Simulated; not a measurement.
# Ga2Ca2N2, PBEsol with spin-orbit coupling: a self-consistent calculation at fixed positions

Program: an electronic-structure code (development build), plane waves with its own PAW datasets. The cell is strained, with displaced atoms. It was generated, and needn't be a real material.

## Input

Lengths are in Å, energies in eV and positions fractional. Keys for the starting density, mixing and convergence are left out.

```yaml
crystal:
  lattice:
    - [3.658189, -0.002151, 0.002003]
    - [-0.002151, 3.660379, -0.000318]
    - [0.004241, -0.000672, 7.750144]
  atoms:
    - { symbol: Ga, position: [0.008896, 0.547478, 0.090786] }
    - { symbol: Ga, position: [0.481531, 0.984137, 0.908445] }
    - { symbol: Ca, position: [0.983854, 0.520464, 0.657324] }
    - { symbol: Ca, position: [0.490008, 0.999606, 0.350592] }
    - { symbol: "N", position: [0.992204, 0.503123, 0.332773] }
    - { symbol: "N", position: [0.543032, 0.993004, 0.672186] }
kpoints:
  mp_grid: { grid: [5, 5, 3], shift: [0.5, 0.0, 0.0] }
magnetization:
  noncollinear: true
  spin_orbit: true
scf:
  occupations: { method: gaussian, width: 0.0117 }
hamiltonian:
  pseudopotentials: { kind: paw_fr }
  xc: pbesol
basis:
  ecutwfc: 420
```

## Result

- Free energy: -11835.4016 eV per cell, -1972.5669 eV per atom (its zero depends on the PAW datasets)
- Energy extrapolated to zero smearing: -11835.4015 eV per cell
- Valence electrons: 56
- k-points at the start of the run: 38
- Spin: spinor wavefunctions, with every site's spin moment under 0.01 μB

Electrons near each atom are the smooth valence density's integral over a sphere (radii in Å: Ga 1.40, Ca 1.40, N 1.02). The spheres may overlap, only waves up to 11 Å⁻¹ are summed, and the values aren't ionic charges.

| Atom | Electrons |
|---|---|
| Ga 1 | 12.20 |
| Ga 2 | 12.28 |
| Ca 3 | 8.56 |
| Ca 4 | 8.51 |
| N 5 | 4.73 |
| N 6 | 4.78 |

Long-wave Fourier components of the smooth valence density, as its integral over the cell times exp(-iG·r), in electrons:

| h k l | d, Å | Re | Im |
|---|---|---|---|
| 0 0 1 | 7.750 | 5.56 | 0.37 |
| 0 0 2 | 3.875 | -0.59 | 0.41 |
| 0 1 0 | 3.660 | 0.44 | 5.05 |
| 1 0 0 | 3.658 | 0.17 | -0.19 |
| 0 1 -1 | 3.310 | -0.15 | -4.04 |
| 0 1 1 | 3.310 | 0.38 | 9.26 |
| 1 0 1 | 3.310 | -1.09 | -8.80 |
| 1 0 -1 | 3.307 | 1.41 | 4.65 |
| 1 0 2 | 2.662 | 1.52 | -20.8 |
| 0 1 -2 | 2.661 | -1.77 | -18.1 |
| 0 1 2 | 2.661 | 2.48 | 20.2 |
| 1 0 -2 | 2.659 | -2.06 | 18.3 |
| 1 -1 0 | 2.589 | -31.9 | -2.82 |
| 1 1 0 | 2.586 | -31.6 | 1.51 |

This state isn't known to be the ground state.
